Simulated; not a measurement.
# Sr2RuAs4, r2SCAN: a self-consistent calculation at fixed positions

Program: an electronic-structure code (development build), plane waves with its own PAW datasets. The cell is a known structure type with other elements put in, at an estimated volume. It was generated, and needn't be a real material.

## Input

Lengths are in Å, energies in eV and positions fractional. Keys for the starting density, mixing and convergence are left out.

```yaml
crystal:
  lattice:
    - [0.0, 4.469836, 0.0]
    - [4.469836, 0.0, 0.0]
    - [2.234918, 2.234918, -7.35538]
  atoms:
    - { symbol: Sr, position: [0.3526, 0.3526, 0.2948] }
    - { symbol: Sr, position: [0.6474, 0.6474, 0.7052] }
    - { symbol: Ru, position: [0.0, 0.0, 0.0] }
    - { symbol: As, position: [0.5, 0.0, 0.0] }
    - { symbol: As, position: [0.0, 0.5, 0.0] }
    - { symbol: As, position: [0.1625, 0.1625, 0.675] }
    - { symbol: As, position: [0.8375, 0.8375, 0.325] }
kpoints:
  mp_grid: { grid: [4, 4, 3], shift: [0.5, 0.5, 0.5] }
magnetization:
  spin_polarized: false
scf:
  occupations: { method: fermi_dirac }
  lower_state_search: "off"
hamiltonian:
  pseudopotentials: { kind: paw }
  xc: r2scan
basis:
  ecutwfc: 500
```

## Result

- Free energy: -32460.6162 eV per cell, -4637.2309 eV per atom (its zero depends on the PAW datasets)
- Energy extrapolated to zero smearing: -32460.5318 eV per cell
- Valence electrons: 96
- k-points at the start of the run: 16
- Spin: not polarised

Electrons near each atom are the smooth valence density's integral over a sphere (radii in Å: Sr 1.40, Ru 1.40, As 1.40). The spheres may overlap, only waves up to 11 Å⁻¹ are summed, and the values aren't ionic charges.

| Atom | Electrons |
|---|---|
| Sr 1 | 8.16 |
| Sr 2 | 8.16 |
| Ru 3 | 16.16 |
| As 4 | 14.57 |
| As 5 | 14.57 |
| As 6 | 14.20 |
| As 7 | 14.20 |

Long-wave Fourier components of the smooth valence density, as its integral over the cell times exp(-iG·r), in electrons:

| h k l | d, Å | Re | Im |
|---|---|---|---|
| 0 0 1 | 7.355 | 24.8 | 0.00 |
| 0 1 0 | 4.277 | 17.2 | 0.00 |
| 0 1 1 | 4.277 | 17.2 | 0.00 |
| 1 0 0 | 4.277 | 17.2 | 0.00 |
| 1 0 1 | 4.277 | 17.2 | 0.00 |
| 0 0 2 | 3.678 | 11.0 | 0.00 |
| 0 1 2 | 3.303 | -1.30 | 0.00 |
| 0 1 -1 | 3.303 | -1.30 | 0.00 |
| 1 0 2 | 3.303 | -1.30 | 0.00 |
| 1 0 -1 | 3.303 | -1.30 | 0.00 |
| 1 1 1 | 3.161 | 20.0 | 0.00 |
| 1 -1 0 | 3.161 | 20.0 | 0.00 |
| 1 1 0 | 2.904 | -21.6 | 0.00 |
| 1 1 2 | 2.904 | -21.6 | 0.00 |

This state isn't known to be the ground state.
